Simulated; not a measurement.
# N3C5H7, r2SCAN: a self-consistent calculation at fixed positions

Program: an electronic-structure code (development build), plane waves with its own PAW datasets. The system is an isolated atom, molecule or cluster in a periodic box.

## Input

Lengths are in Å, energies in eV and positions fractional. Keys for the starting density, mixing and convergence are left out.

```yaml
crystal:
  lattice:
    - [14.220346, 0.0, 0.0]
    - [0.0, 14.007002, 0.0]
    - [0.0, 0.0, 12.848442]
  atoms:
    - { symbol: "N", position: [0.542770673, 0.417374647, 0.559440589] }
    - { symbol: C, position: [0.613825081, 0.459994466, 0.599283958] }
    - { symbol: "N", position: [0.610150652, 0.546708067, 0.629072896] }
    - { symbol: C, position: [0.53107408, 0.603402433, 0.621057349] }
    - { symbol: "N", position: [0.452242956, 0.56185612, 0.585100758] }
    - { symbol: C, position: [0.45357153, 0.467351884, 0.550564997] }
    - { symbol: C, position: [0.366325903, 0.427322866, 0.496147267] }
    - { symbol: C, position: [0.395368842, 0.384354376, 0.391613105] }
    - { symbol: H, position: [0.682320102, 0.417030163, 0.607485333] }
    - { symbol: H, position: [0.530323085, 0.677481462, 0.648399559] }
    - { symbol: H, position: [0.317679898, 0.473427115, 0.499221774] }
    - { symbol: H, position: [0.34354044, 0.364098264, 0.553038708] }
    - { symbol: H, position: [0.433244847, 0.322518538, 0.404556587] }
    - { symbol: H, position: [0.438239051, 0.437438182, 0.351600441] }
    - { symbol: H, position: [0.327329593, 0.369439509, 0.352266827] }
kpoints:
  mp_grid: { grid: [1, 1, 1], shift: [0.0, 0.0, 0.0] }
magnetization:
  spin_polarized: false
scf:
  occupations: { method: fermi_dirac }
  lower_state_search: "off"
hamiltonian:
  pseudopotentials: { kind: paw }
  xc: r2scan
basis:
  ecutwfc: 500
```

## Result

- Free energy: -2522.6030 eV per cell, -168.1735 eV per atom (its zero depends on the PAW datasets)
- Energy extrapolated to zero smearing: -2522.6030 eV per cell
- Valence electrons: 42
- k-points at the start of the run: 1
- Spin: not polarised

Electrons near each atom are the smooth valence density's integral over a sphere (radii in Å: N 1.02, C 1.06, H 0.66). The spheres may overlap, only waves up to 11 Å⁻¹ are summed, and the values aren't ionic charges.

| Atom | Electrons |
|---|---|
| N 1 | 5.44 |
| C 2 | 5.25 |
| N 3 | 5.56 |
| C 4 | 4.81 |
| N 5 | 5.40 |
| C 6 | 4.55 |
| C 7 | 4.71 |
| C 8 | 4.67 |
| H 9 | 0.81 |
| H 10 | 0.86 |
| H 11 | 1.09 |
| H 12 | 0.77 |
| H 13 | 0.95 |
| H 14 | 0.88 |
| H 15 | 0.85 |

Long-wave Fourier components of the smooth valence density, as its integral over the cell times exp(-iG·r), in electrons:

| h k l | d, Å | Re | Im |
|---|---|---|---|
| 1 0 0 | 14.220 | -33.9 | -2.31 |
| 0 1 0 | 14.007 | -35.5 | -5.30 |
| 0 0 1 | 12.848 | -33.8 | 11.1 |
| 1 1 0 | 9.979 | 24.6 | 4.36 |
| 1 -1 0 | 9.979 | 32.7 | -1.96 |
| 1 0 1 | 9.533 | 20.6 | -6.80 |
| 1 0 -1 | 9.533 | 34.1 | 12.6 |
| 0 1 1 | 9.468 | 23.8 | -5.08 |
| 0 1 -1 | 9.468 | 33.7 | 15.4 |
| 1 1 1 | 7.881 | -10.3 | 5.08 |
| 1 1 -1 | 7.881 | -29.9 | -15.6 |
| 1 -1 1 | 7.881 | -25.0 | 8.68 |
| 1 -1 -1 | 7.881 | -27.6 | -5.87 |
| 2 0 0 | 7.110 | 16.0 | 2.45 |

This state isn't known to be the ground state.
